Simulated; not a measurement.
# Rb2PtBr6, PBE: a self-consistent calculation at fixed positions

Program: an electronic-structure code (development build), plane waves with its own PAW datasets. The cell is a known structure type with other elements put in, then strained and with its atoms displaced. It was generated, and needn't be a real material.

## Input

Lengths are in Å, energies in eV and positions fractional. Keys for the starting density, mixing and convergence are left out.

```yaml
crystal:
  lattice:
    - [0.264252, 5.211836, 5.118456]
    - [5.182009, 0.135911, 5.246797]
    - [5.189775, 5.347944, 0.128145]
  atoms:
    - { symbol: Rb, position: [0.258027, 0.211831, 0.26138] }
    - { symbol: Rb, position: [0.775468, 0.747521, 0.731867] }
    - { symbol: Pt, position: [0.951639, 0.025014, 0.053488] }
    - { symbol: Br, position: [0.746529, 0.239059, 0.230047] }
    - { symbol: Br, position: [0.231808, 0.772329, 0.22404] }
    - { symbol: Br, position: [0.250839, 0.767615, 0.742013] }
    - { symbol: Br, position: [0.763266, 0.210363, 0.776506] }
    - { symbol: Br, position: [0.206867, 0.223364, 0.795536] }
    - { symbol: Br, position: [0.74939, 0.74148, 0.281059] }
kpoints:
  mp_grid: { grid: [3, 3, 3], shift: [0.0, 0.5, 0.5] }
magnetization:
  spin_polarized: false
scf:
  occupations: { method: fermi_dirac }
  lower_state_search: "off"
hamiltonian:
  pseudopotentials: { kind: paw }
  xc: pbe
basis:
  ecutwfc: 420
```

## Result

- Free energy: -35761.8770 eV per cell, -3973.5419 eV per atom (its zero depends on the PAW datasets)
- Energy extrapolated to zero smearing: -35761.8736 eV per cell
- Valence electrons: 78
- k-points at the start of the run: 14
- Spin: not polarised

Electrons near each atom are the smooth valence density's integral over a sphere (radii in Å: Rb 1.40, Pt 1.40, Br 1.40). The spheres may overlap, only waves up to 11 Å⁻¹ are summed, and the values aren't ionic charges.

| Atom | Electrons |
|---|---|
| Rb 1 | 7.46 |
| Rb 2 | 7.45 |
| Pt 3 | 17.66 |
| Br 4 | 6.99 |
| Br 5 | 6.18 |
| Br 6 | 6.04 |
| Br 7 | 6.11 |
| Br 8 | 6.22 |
| Br 9 | 6.10 |

Long-wave Fourier components of the smooth valence density, as its integral over the cell times exp(-iG·r), in electrons:

| h k l | d, Å | Re | Im |
|---|---|---|---|
| 1 1 1 | 6.124 | 18.3 | -2.60 |
| 0 0 1 | 5.919 | 16.1 | -5.08 |
| 0 1 0 | 5.913 | 20.7 | -1.92 |
| 1 0 0 | 5.713 | 17.8 | 4.63 |
| 1 0 1 | 5.206 | 12.3 | 0.42 |
| 1 1 0 | 5.114 | 12.3 | -0.05 |
| 0 1 1 | 5.044 | 10.1 | -10.4 |
| 1 1 2 | 3.723 | 13.5 | -9.25 |
| 1 2 1 | 3.685 | 14.2 | -2.93 |
| 0 1 -1 | 3.652 | 15.5 | -0.58 |
| 2 1 1 | 3.644 | 15.2 | -0.30 |
| 1 -1 0 | 3.530 | 13.3 | 3.39 |
| 1 0 -1 | 3.504 | 12.5 | 4.12 |
| 2 1 2 | 3.186 | 11.9 | -2.64 |

This state isn't known to be the ground state.
